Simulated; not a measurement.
# K2Al2Si2O8, r2SCAN: a self-consistent calculation at fixed positions

Program: an electronic-structure code (development build), plane waves with its own PAW datasets. The cell matches entry 9001818 of the Crystallography Open Database, at 0.994 times its volume per atom.

## Input

Lengths are in Å, energies in eV and positions fractional. Keys for the starting density, mixing and convergence are left out.

```yaml
crystal:
  lattice:
    - [2.573452, 4.457347, 0.0]
    - [-2.573452, 4.457347, 0.0]
    - [0.0, 0.0, 8.688957]
  atoms:
    - { symbol: K, position: [0.0, 0.0, 0.25] }
    - { symbol: K, position: [0.0, 0.0, 0.75] }
    - { symbol: Al, position: [0.33333, 0.33334, 0.0594] }
    - { symbol: Al, position: [0.66667, 0.66666, 0.5594] }
    - { symbol: Si, position: [0.33333, 0.33334, 0.4416] }
    - { symbol: Si, position: [0.66667, 0.66666, 0.9416] }
    - { symbol: O, position: [0.616, 0.395, 0.0] }
    - { symbol: O, position: [0.989, 0.616, 0.0] }
    - { symbol: O, position: [0.395, 0.989, 0.0] }
    - { symbol: O, position: [0.011, 0.605, 0.5] }
    - { symbol: O, position: [0.605, 0.384, 0.5] }
    - { symbol: O, position: [0.384, 0.011, 0.5] }
    - { symbol: O, position: [0.33333, 0.33334, 0.26] }
    - { symbol: O, position: [0.66667, 0.66666, 0.76] }
kpoints:
  mp_grid: { grid: [4, 4, 2], shift: [0.0, 0.0, 0.0] }
magnetization:
  spin_polarized: false
scf:
  occupations: { method: cold, width: 0.1865 }
  lower_state_search: "off"
hamiltonian:
  pseudopotentials: { kind: paw }
  xc: r2scan
basis:
  ecutwfc: 500
```

## Result

- Free energy: -10014.0042 eV per cell, -715.2860 eV per atom (its zero depends on the PAW datasets)
- Energy extrapolated to zero smearing: -10014.0042 eV per cell
- Valence electrons: 80
- k-points at the start of the run: 8
- Spin: not polarised

Electrons near each atom are the smooth valence density's integral over a sphere (radii in Å: K 1.40, Al 1.40, Si 1.40, O 0.95). The spheres may overlap, only waves up to 11 Å⁻¹ are summed, and the values aren't ionic charges.

| Atom | Electrons |
|---|---|
| K 1 | 7.83 |
| K 2 | 7.83 |
| Al 3 | 4.85 |
| Al 4 | 4.85 |
| Si 5 | 7.50 |
| Si 6 | 7.50 |
| O 7 | 5.95 |
| O 8 | 5.95 |
| O 9 | 5.95 |
| O 10 | 5.95 |
| O 11 | 5.95 |
| O 12 | 5.95 |
| O 13 | 5.99 |
| O 14 | 5.99 |

Long-wave Fourier components of the smooth valence density, as the integral over the cell of the density times exp(-iG·r), in electrons:

| h k l | d, Å | Re | Im |
|---|---|---|---|
| 0 1 0 | 4.457 | -1.21 | 0.00 |
| 1 0 0 | 4.457 | -1.21 | 0.00 |
| 1 1 0 | 4.457 | -1.21 | 0.00 |
| 0 0 2 | 4.345 | 13.2 | 2.28 |
| 0 1 1 | 3.966 | -10.8 | 2.91 |
| 0 1 -1 | 3.966 | 10.8 | 2.91 |
| 1 0 1 | 3.966 | -10.8 | 2.91 |
| 1 0 -1 | 3.966 | 10.8 | 2.91 |
| 1 1 1 | 3.966 | 10.8 | -2.91 |
| 1 1 -1 | 3.966 | -10.8 | -2.91 |
| 0 1 2 | 3.111 | -11.9 | -0.91 |
| 0 1 -2 | 3.111 | -11.9 | 0.91 |
| 1 0 2 | 3.111 | -11.9 | -0.91 |
| 1 0 -2 | 3.111 | -11.9 | 0.91 |

This state isn't known to be the ground state.
